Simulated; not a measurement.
# Sn2Hf2F8, BLYP: a self-consistent calculation at fixed positions

Program: an electronic-structure code (development build), plane waves with its own PAW datasets. The cell is a known structure type with other elements put in, then strained and with its atoms displaced. It was generated, and needn't be a real material.

## Input

Lengths are in Å, energies in eV and positions fractional. Keys for the starting density, mixing and convergence are left out.

```yaml
crystal:
  lattice:
    - [0.004679, 5.146932, -0.014219]
    - [5.123534, 0.004679, -0.023364]
    - [2.589328, 2.591155, -5.650799]
  atoms:
    - { symbol: Sn, position: [0.977925, 0.008517, 0.997259] }
    - { symbol: Sn, position: [0.732585, 0.249653, 0.499588] }
    - { symbol: Hf, position: [0.487903, 0.50679, 0.005005] }
    - { symbol: Hf, position: [0.252244, 0.736937, 0.511211] }
    - { symbol: F, position: [0.274387, 0.340399, 0.834689] }
    - { symbol: F, position: [0.081837, 0.180127, 0.332949] }
    - { symbol: F, position: [0.914264, 0.837444, 0.817562] }
    - { symbol: F, position: [0.557345, 0.516142, 0.333805] }
    - { symbol: F, position: [0.504345, 0.887219, 0.666045] }
    - { symbol: F, position: [0.63814, 0.109399, 0.168193] }
    - { symbol: F, position: [0.837283, 0.442579, 0.680712] }
    - { symbol: F, position: [0.199631, 0.753741, 0.15716] }
kpoints:
  mp_grid: { grid: [4, 4, 3], shift: [0.5, 0.5, 0.5] }
magnetization:
  spin_polarized: false
scf:
  occupations: { method: cold, width: 0.0134 }
  lower_state_search: "off"
hamiltonian:
  pseudopotentials: { kind: paw }
  xc: blyp
basis:
  ecutwfc: 420
```

## Result

- Free energy: -50050.3760 eV per cell, -4170.8647 eV per atom (its zero depends on the PAW datasets)
- Energy extrapolated to zero smearing: -50050.3761 eV per cell
- Valence electrons: 136
- k-points at the start of the run: 24
- Spin: not polarised

Electrons near each atom are the smooth valence density's integral over a sphere (radii in Å: Sn 1.40, Hf 1.40, F 0.96). The spheres may overlap, only waves up to 11 Å⁻¹ are summed, and the values aren't ionic charges.

| Atom | Electrons |
|---|---|
| Sn 1 | 13.21 |
| Sn 2 | 13.36 |
| Hf 3 | 24.03 |
| Hf 4 | 24.00 |
| F 5 | 6.84 |
| F 6 | 6.85 |
| F 7 | 6.85 |
| F 8 | 6.86 |
| F 9 | 6.86 |
| F 10 | 6.85 |
| F 11 | 6.80 |
| F 12 | 6.81 |

Long-wave Fourier components of the smooth valence density, as its integral over the cell times exp(-iG·r), in electrons:

| h k l | d, Å | Re | Im |
|---|---|---|---|
| 0 0 1 | 5.632 | 0.26 | 1.75 |
| 1 0 1 | 4.691 | -9.11 | 10.6 |
| 0 1 1 | 4.679 | -10.9 | -9.46 |
| 1 0 0 | 4.672 | -13.2 | -10.4 |
| 0 1 0 | 4.648 | -12.2 | 10.1 |
| 1 1 1 | 3.634 | 0.12 | -0.70 |
| 1 -1 0 | 3.628 | 0.59 | 5.85 |
| 1 1 2 | 3.068 | 50.7 | 0.45 |
| 1 -1 -1 | 3.053 | 48.1 | 0.95 |
| 1 -1 1 | 3.046 | 50.2 | 1.33 |
| 0 1 2 | 3.042 | -0.24 | 4.99 |
| 1 0 2 | 3.041 | -7.97 | -3.64 |
| 1 1 0 | 3.039 | 51.7 | 2.82 |
| 1 0 -1 | 3.025 | -3.34 | 1.16 |

This state isn't known to be the ground state.
